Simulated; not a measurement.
# Pb3Th, r2SCAN: a self-consistent calculation at fixed positions

Program: an electronic-structure code (development build), plane waves with its own PAW datasets. The cell is a known structure type with other elements put in, at an estimated volume, with no exact symmetry. It was generated, and needn't be a real material.

## Input

Lengths are in Å, energies in eV and positions fractional. Keys for the starting density, mixing and convergence are left out.

```yaml
crystal:
  lattice:
    - [4.90275617, -0.06122783, -0.06608554]
    - [-0.06122783, 4.77177255, -0.03761636]
    - [-0.06608554, -0.03761636, 4.79373015]
  atoms:
    - { symbol: Pb, position: [0.977714, 0.493192, 0.471716] }
    - { symbol: Pb, position: [0.435349, 0.981443, 0.505719] }
    - { symbol: Pb, position: [0.459281, 0.493826, 0.030688] }
    - { symbol: Th, position: [0.055917, 0.035971, 0.006288] }
kpoints:
  mp_grid: { grid: [4, 4, 4], shift: [0.0, 0.5, 0.5] }
magnetization:
  spin_polarized: false
scf:
  occupations: { method: fermi_dirac }
  lower_state_search: "off"
hamiltonian:
  pseudopotentials: { kind: paw }
  xc: r2scan
basis:
  ecutwfc: 500
```

## Result

- Free energy: -49007.1134 eV per cell, -12251.7783 eV per atom (its zero depends on the PAW datasets)
- Energy extrapolated to zero smearing: -49007.0601 eV per cell
- Valence electrons: 54
- k-points at the start of the run: 32
- Spin: not polarised

Electrons near each atom are the smooth valence density's integral over a sphere (radii in Å: Pb 1.40, Th 1.40). The spheres may overlap, only waves up to 11 Å⁻¹ are summed, and the values aren't ionic charges.

| Atom | Electrons |
|---|---|
| Pb 1 | 12.16 |
| Pb 2 | 12.20 |
| Pb 3 | 12.20 |
| Th 4 | 8.61 |

Long-wave Fourier components of the smooth valence density, as its integral over the cell times exp(-iG·r), in electrons:

| h k l | d, Å | Re | Im |
|---|---|---|---|
| 1 0 0 | 4.900 | -2.63 | -8.15 |
| 0 0 1 | 4.792 | -3.34 | -3.84 |
| 0 1 0 | 4.770 | -3.56 | -1.30 |
| 1 0 -1 | 3.474 | -3.98 | -1.31 |
| 1 -1 0 | 3.463 | -3.59 | -2.13 |
| 0 1 -1 | 3.409 | -3.60 | -5.26 |
| 1 0 1 | 3.380 | -4.33 | -2.03 |
| 1 1 0 | 3.375 | -3.74 | -5.96 |
| 0 1 1 | 3.354 | -4.09 | 1.18 |
| 1 -1 -1 | 2.817 | 23.3 | 4.17 |
| 1 1 -1 | 2.800 | 21.7 | 5.27 |
| 1 -1 1 | 2.796 | 23.5 | 3.22 |
| 1 1 1 | 2.721 | 21.3 | 4.41 |
| 2 0 0 | 2.450 | 16.5 | 7.25 |

This state isn't known to be the ground state.
